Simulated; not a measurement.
# Pb2Si2La, a composed functional: a self-consistent calculation at fixed positions

Program: an electronic-structure code (development build), plane waves with its own PAW datasets. The cell is a known structure type with other elements put in, then strained and with its atoms displaced. It was generated, and needn't be a real material.

## Input

Lengths are in Å, energies in eV and positions fractional. Keys for the starting density, mixing and convergence are left out.

```yaml
crystal:
  lattice:
    - [-0.018371, 4.627109, -0.032721]
    - [4.637608, -0.018371, 0.010537]
    - [2.295915, 2.346924, -6.048009]
  atoms:
    - { symbol: Pb, position: [0.709309, 0.293509, 0.486684] }
    - { symbol: Pb, position: [0.203593, 0.754299, 0.523093] }
    - { symbol: Si, position: [0.363349, 0.393956, 0.226524] }
    - { symbol: Si, position: [0.649883, 0.550987, 0.795137] }
    - { symbol: La, position: [0.977983, 0.017332, 0.975571] }
kpoints:
  mp_grid: { grid: [3, 3, 2], shift: [0, 0, 0] }
magnetization:
  spin_polarized: false
scf:
  occupations: { method: fermi_dirac, width: 0.0413 }
hamiltonian:
  pseudopotentials: { kind: paw }
  xc:
    exchange: pbe
    correlation: pbe
    exx: [{ coeff: 0.153, omega: 1.05 }, { coeff: 0.114 }]
basis:
  ecutwfc: 420
```

## Result

The hybrid ran on the mesh above. Its free energy and density were then corrected to a 4×4×3 mesh, by adding the change that a PBE run showed between the two meshes.

- Free energy: -31337.8631 eV per cell, -6267.5726 eV per atom (its zero depends on the PAW datasets)
- Valence electrons: 47
- k-points at the start of the run: 10
- Spin: not polarised

Electrons near each atom are the smooth valence density's integral over a sphere (radii in Å: Pb 1.40, Si 1.40, La 1.40). The spheres may overlap, only waves up to 11 Å⁻¹ are summed, and the values aren't ionic charges.

| Atom | Electrons |
|---|---|
| Pb 1 | 12.15 |
| Pb 2 | 12.18 |
| Si 3 | 3.13 |
| Si 4 | 3.29 |
| La 5 | 8.11 |

Long-wave Fourier components of the smooth valence density, as its integral over the cell times exp(-iG·r), in electrons:

| h k l | d, Å | Re | Im |
|---|---|---|---|
| 0 0 1 | 6.036 | -13.9 | 1.92 |
| 1 0 1 | 4.341 | 4.00 | 2.76 |
| 0 1 0 | 4.335 | 0.02 | -0.99 |
| 0 1 1 | 4.323 | 3.62 | -0.07 |
| 1 0 0 | 4.300 | 3.87 | 1.11 |
| 1 -1 0 | 3.288 | -8.13 | -6.12 |
| 1 1 1 | 3.263 | -9.17 | -0.52 |
| 1 0 2 | 3.058 | 0.99 | 0.98 |
| 0 1 -1 | 3.046 | 7.94 | -1.33 |
| 0 1 2 | 3.033 | 6.85 | 0.48 |
| 0 0 2 | 3.018 | 16.5 | 0.63 |
| 1 0 -1 | 3.015 | 3.47 | -0.59 |
| 1 -1 1 | 2.904 | 17.4 | 6.52 |
| 1 1 2 | 2.878 | 18.1 | 2.13 |

This state isn't known to be the ground state.
